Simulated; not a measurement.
# Se8Re4, PBEsol with spin-orbit coupling: a self-consistent calculation at fixed positions

Program: an electronic-structure code (development build), plane waves with its own PAW datasets. The cell is a crystal's, with a point defect. It was generated, and needn't be a real material.

## Input

Lengths are in Å, energies in eV and positions fractional. Keys for the starting density, mixing and convergence are left out.

```yaml
crystal:
  lattice:
    - [6.747051, -0.020825, -0.056022]
    - [-1.726873, 6.451113, 0.062514]
    - [-0.251581, -3.41002, 5.773784]
  atoms:
    - { symbol: Se, position: [0.699204, 0.490938, 0.126434] }
    - { symbol: Se, position: [0.286281, 0.513124, 0.869717] }
    - { symbol: Se, position: [0.219817, 0.485121, 0.363538] }
    - { symbol: Se, position: [0.770332, 0.506956, 0.631095] }
    - { symbol: Se, position: [0.490468, 0.303752, 0.31105] }
    - { symbol: Re, position: [0.503312, 0.696235, 0.700427] }
    - { symbol: Se, position: [0.227711, 0.987007, 0.366258] }
    - { symbol: Se, position: [0.781042, 0.006927, 0.635698] }
    - { symbol: Re, position: [0.491045, 0.748359, 0.297893] }
    - { symbol: Re, position: [0.509577, 0.251698, 0.694627] }
    - { symbol: Se, position: [0.716446, 0.998159, 0.124326] }
    - { symbol: Re, position: [0.290298, 0.018232, 0.882156] }
kpoints:
  mp_grid: { grid: [3, 3, 3], shift: [0.5, 0.5, 0.5] }
magnetization:
  noncollinear: true
  spin_orbit: true
scf:
  occupations: { method: fermi_dirac }
hamiltonian:
  pseudopotentials: { kind: paw_fr }
  xc: pbesol
total_charge: -2
basis:
  ecutwfc: 420
```

## Result

- Free energy: -86417.1975 eV per cell, -7201.4331 eV per atom (its zero depends on the PAW datasets)
- Energy extrapolated to zero smearing: -86417.0358 eV per cell
- Valence electrons: 190
- k-points at the start of the run: 14
- Spin: spinor wavefunctions, with every site's spin moment under 0.01 μB

Electrons near each atom are the smooth valence density's integral over a sphere (radii in Å: Se 1.40, Re 1.40). The spheres may overlap, only waves up to 11 Å⁻¹ are summed, and the values aren't ionic charges.

| Atom | Electrons |
|---|---|
| Se 1 | 15.31 |
| Se 2 | 15.37 |
| Se 3 | 15.40 |
| Se 4 | 15.55 |
| Se 5 | 15.59 |
| Re 6 | 14.09 |
| Se 7 | 15.24 |
| Se 8 | 15.14 |
| Re 9 | 13.97 |
| Re 10 | 14.03 |
| Se 11 | 15.07 |
| Re 12 | 13.48 |

Long-wave Fourier components of the smooth valence density, as its integral over the cell times exp(-iG·r), in electrons:

| h k l | d, Å | Re | Im |
|---|---|---|---|
| 1 0 0 | 6.386 | -57.9 | 0.77 |
| 0 0 1 | 5.797 | -15.9 | -2.81 |
| 0 1 -1 | 5.693 | 3.26 | 2.31 |
| 0 1 0 | 5.574 | -10.6 | -2.50 |
| 1 -1 0 | 5.083 | 9.85 | 0.34 |
| 1 0 -1 | 4.785 | 7.23 | -1.11 |
| 1 -1 1 | 4.566 | -4.23 | 3.12 |
| 1 1 -1 | 3.991 | -0.62 | 0.28 |
| 1 0 1 | 3.926 | -5.60 | 3.83 |
| 1 1 0 | 3.658 | 9.64 | 4.78 |
| 1 -1 -1 | 3.353 | 0.99 | 4.03 |
| 0 1 -2 | 3.351 | 5.76 | 3.50 |
| 0 1 1 | 3.278 | -0.03 | 0.06 |
| 2 -1 0 | 3.257 | -4.73 | 5.36 |

A later search on this cell and these settings reached a state 13 meV per atom lower, so the state above isn't the ground state.
